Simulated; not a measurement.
# VF6Ir2Sb, a composed functional: a self-consistent calculation at fixed positions

Program: an electronic-structure code (development build), plane waves with its own PAW datasets. The cell is disordered. It was generated, and needn't be a real material.

## Input

Lengths are in Å, energies in eV and positions fractional. Keys for the starting density, mixing and convergence are left out.

```yaml
crystal:
  lattice:
    - [6.007995, 0.096086, -1.205603]
    - [-0.976985, 4.347293, 1.596982]
    - [1.071616, -0.660636, 4.700498]
  atoms:
    - { symbol: V, position: [0.757716, 0.510428, 0.503393] }
    - { symbol: F, position: [0.382011, 0.295673, 0.478229] }
    - { symbol: F, position: [0.146989, 0.617991, 0.602338] }
    - { symbol: F, position: [0.560004, 0.900232, 0.45842] }
    - { symbol: F, position: [0.131603, 0.242125, 0.677678] }
    - { symbol: F, position: [0.901252, 0.71371, 0.977423] }
    - { symbol: F, position: [0.572246, 0.729885, 0.155078] }
    - { symbol: Ir, position: [0.234236, 0.55142, 0.030071] }
    - { symbol: Ir, position: [0.769176, 0.191589, 0.036455] }
    - { symbol: Sb, position: [0.128872, 0.98703, 0.279562] }
kpoints:
  mp_grid: { grid: [3, 4, 4], shift: [0.5, 0.0, 0.0] }
magnetization:
  spin_polarized: false
scf:
  occupations: { method: fermi_dirac, width: 0.0243 }
  lower_state_search: "off"
hamiltonian:
  pseudopotentials: { kind: paw }
  xc: { exchange: r2scan, correlation: pbe }
basis:
  ecutwfc: 500
```

## Result

- Free energy: -38150.5560 eV per cell, -3815.0556 eV per atom (its zero depends on the PAW datasets)
- Energy extrapolated to zero smearing: -38150.5444 eV per cell
- Valence electrons: 104
- k-points at the start of the run: 26
- Spin: not polarised

Electrons near each atom are the smooth valence density's integral over a sphere (radii in Å: V 1.40, F 0.96, Ir 1.40, Sb 1.40). The spheres may overlap, only waves up to 11 Å⁻¹ are summed, and the values aren't ionic charges.

| Atom | Electrons |
|---|---|
| V 1 | 11.49 |
| F 2 | 6.74 |
| F 3 | 6.77 |
| F 4 | 6.70 |
| F 5 | 6.76 |
| F 6 | 6.71 |
| F 7 | 6.76 |
| Ir 8 | 15.67 |
| Ir 9 | 15.56 |
| Sb 10 | 12.99 |

Long-wave Fourier components of the smooth valence density, as its integral over the cell times exp(-iG·r), in electrons:

| h k l | d, Å | Re | Im |
|---|---|---|---|
| 1 0 0 | 5.914 | 9.30 | -3.39 |
| 0 0 1 | 4.796 | 3.33 | -14.2 |
| 0 1 0 | 4.513 | -9.73 | 1.29 |
| 1 -1 0 | 4.148 | -2.93 | 5.66 |
| 1 0 1 | 3.852 | 9.25 | 9.65 |
| 1 0 -1 | 3.610 | 6.24 | -1.05 |
| 0 1 1 | 3.601 | 5.23 | -8.77 |
| 1 -1 -1 | 3.319 | -7.81 | 22.3 |
| 1 1 0 | 3.206 | 1.23 | 1.79 |
| 0 1 -1 | 3.042 | -6.40 | 13.4 |
| 1 -1 1 | 2.983 | -11.3 | 12.2 |
| 2 0 0 | 2.957 | -19.8 | -15.5 |
| 1 1 1 | 2.880 | 7.45 | 5.43 |
| 2 -1 0 | 2.836 | 8.36 | -19.2 |

This state isn't known to be the ground state.
